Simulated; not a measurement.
# Si2PRh2, PBE: a self-consistent calculation at fixed positions

Program: an electronic-structure code (development build), plane waves with its own PAW datasets. The cell is a known structure type with other elements put in, at an estimated volume. It was generated, and needn't be a real material.

## Input

Lengths are in Å, energies in eV and positions fractional. Keys for the starting density, mixing and convergence are left out.

```yaml
crystal:
  lattice:
    - [0.0, 3.91305521, 0.0]
    - [3.91305521, 0.0, 0.0]
    - [1.95652811, 1.95652811, -4.80216409]
  atoms:
    - { symbol: Si, position: [0.362, 0.362, 0.276] }
    - { symbol: Si, position: [0.638, 0.638, 0.724] }
    - { symbol: P, position: [0.0, 0.0, 0.0] }
    - { symbol: Rh, position: [0.75, 0.25, 0.5] }
    - { symbol: Rh, position: [0.25, 0.75, 0.5] }
kpoints:
  mp_grid: { grid: [5, 5, 4], shift: [0.0, 0.0, 0.0] }
magnetization:
  spin_polarized: false
scf:
  occupations: { method: gaussian, width: 0.0164 }
  lower_state_search: "off"
hamiltonian:
  pseudopotentials: { kind: paw }
  xc: pbe
basis:
  ecutwfc: 420
```

## Result

- Free energy: -14832.6926 eV per cell, -2966.5385 eV per atom (its zero depends on the PAW datasets)
- Energy extrapolated to zero smearing: -14832.6921 eV per cell
- Valence electrons: 47
- k-points at the start of the run: 33
- Spin: not polarised

Electrons near each atom are the smooth valence density's integral over a sphere (radii in Å: Si 1.40, P 1.39, Rh 1.40). The spheres may overlap, only waves up to 11 Å⁻¹ are summed, and the values aren't ionic charges.

| Atom | Electrons |
|---|---|
| Si 1 | 4.30 |
| Si 2 | 4.30 |
| P 3 | 4.00 |
| Rh 4 | 16.96 |
| Rh 5 | 16.96 |

Long-wave Fourier components of the smooth valence density, as its integral over the cell times exp(-iG·r), in electrons:

| h k l | d, Å | Re | Im |
|---|---|---|---|
| 0 0 1 | 4.802 | -25.5 | 0.00 |
| 0 1 0 | 3.624 | 0.24 | 0.00 |
| 1 0 0 | 3.624 | 0.24 | 0.00 |
| 0 1 1 | 3.624 | 0.24 | 0.00 |
| 1 0 1 | 3.624 | 0.24 | 0.00 |
| 1 -1 0 | 2.767 | -17.0 | 0.00 |
| 1 1 1 | 2.767 | -17.0 | 0.00 |
| 0 1 2 | 2.478 | 1.95 | 0.00 |
| 0 1 -1 | 2.478 | 1.96 | 0.00 |
| 1 0 2 | 2.478 | 1.95 | 0.00 |
| 1 0 -1 | 2.478 | 1.96 | 0.00 |
| 0 0 2 | 2.401 | 17.4 | 0.00 |
| 1 1 0 | 2.397 | 17.7 | 0.00 |
| 1 1 2 | 2.397 | 17.7 | 0.00 |

This state isn't known to be the ground state.
